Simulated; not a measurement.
# Os, a composed functional: a self-consistent calculation at fixed positions

Program: an electronic-structure code (development build), plane waves with its own PAW datasets. The system is an isolated atom, molecule or cluster in a periodic box.

## Input

Lengths are in Å, energies in eV and positions fractional. Keys for the starting density, mixing and convergence are left out.

```yaml
crystal:
  lattice:
    - [9.694154, 0.0, 0.0]
    - [0.0, 9.694154, 0.0]
    - [0.0, 0.0, 9.694154]
  atoms:
    - { symbol: Os, position: [0.5, 0.5, 0.5], spin: 4.0 }
kpoints:
  mp_grid: { grid: [1, 1, 1], shift: [0, 0, 0] }
magnetization:
  spin_polarized: true
scf:
  occupations: { method: gaussian, width: 0.1648 }
hamiltonian:
  pseudopotentials: { kind: paw }
  xc:
    exchange: hjs_pbesol
    correlation: pbesol
    exx: { coeff: 0.293, omega: 0.246 }
basis:
  ecutwfc: 420
```

## Result

- Free energy: -11284.8364 eV per cell, -11284.8364 eV per atom (its zero depends on the PAW datasets)
- Energy extrapolated to zero smearing: -11284.8364 eV per cell
- Valence electrons: 16
- k-points at the start of the run: 1
- Spin: collinear
- Total spin moment of the cell: about 4.0 μB

Electrons near each atom are the smooth valence density's integral over a sphere (radii in Å: Os 1.40). The spheres may overlap, only waves up to 11 Å⁻¹ are summed, and the values aren't ionic charges. The spin moments are the program's own, from other spheres that don't overlap.

| Atom | Electrons | Spin moment, μB |
|---|---|---|
| Os 1 | 14.03 | 4.00 |

Long-wave Fourier components of the smooth valence density, as its integral over the cell times exp(-iG·r), in electrons:

| h k l | d, Å | Re | Im |
|---|---|---|---|
| 0 0 1 | 9.694 | -15.0 | 0.00 |
| 0 1 0 | 9.694 | -15.0 | 0.00 |
| 1 0 0 | 9.694 | -15.0 | 0.00 |
| 0 1 1 | 6.855 | 14.1 | 0.00 |
| 0 1 -1 | 6.855 | 14.0 | 0.00 |
| 1 0 1 | 6.855 | 14.1 | 0.00 |
| 1 0 -1 | 6.855 | 14.1 | 0.00 |
| 1 1 0 | 6.855 | 14.1 | 0.00 |
| 1 -1 0 | 6.855 | 14.1 | 0.00 |
| 1 1 1 | 5.597 | -13.3 | 0.00 |
| 1 1 -1 | 5.597 | -13.2 | 0.00 |
| 1 -1 1 | 5.597 | -13.2 | 0.00 |
| 1 -1 -1 | 5.597 | -13.3 | 0.00 |
| 0 0 2 | 4.847 | 12.5 | 0.00 |

This state isn't known to be the ground state.
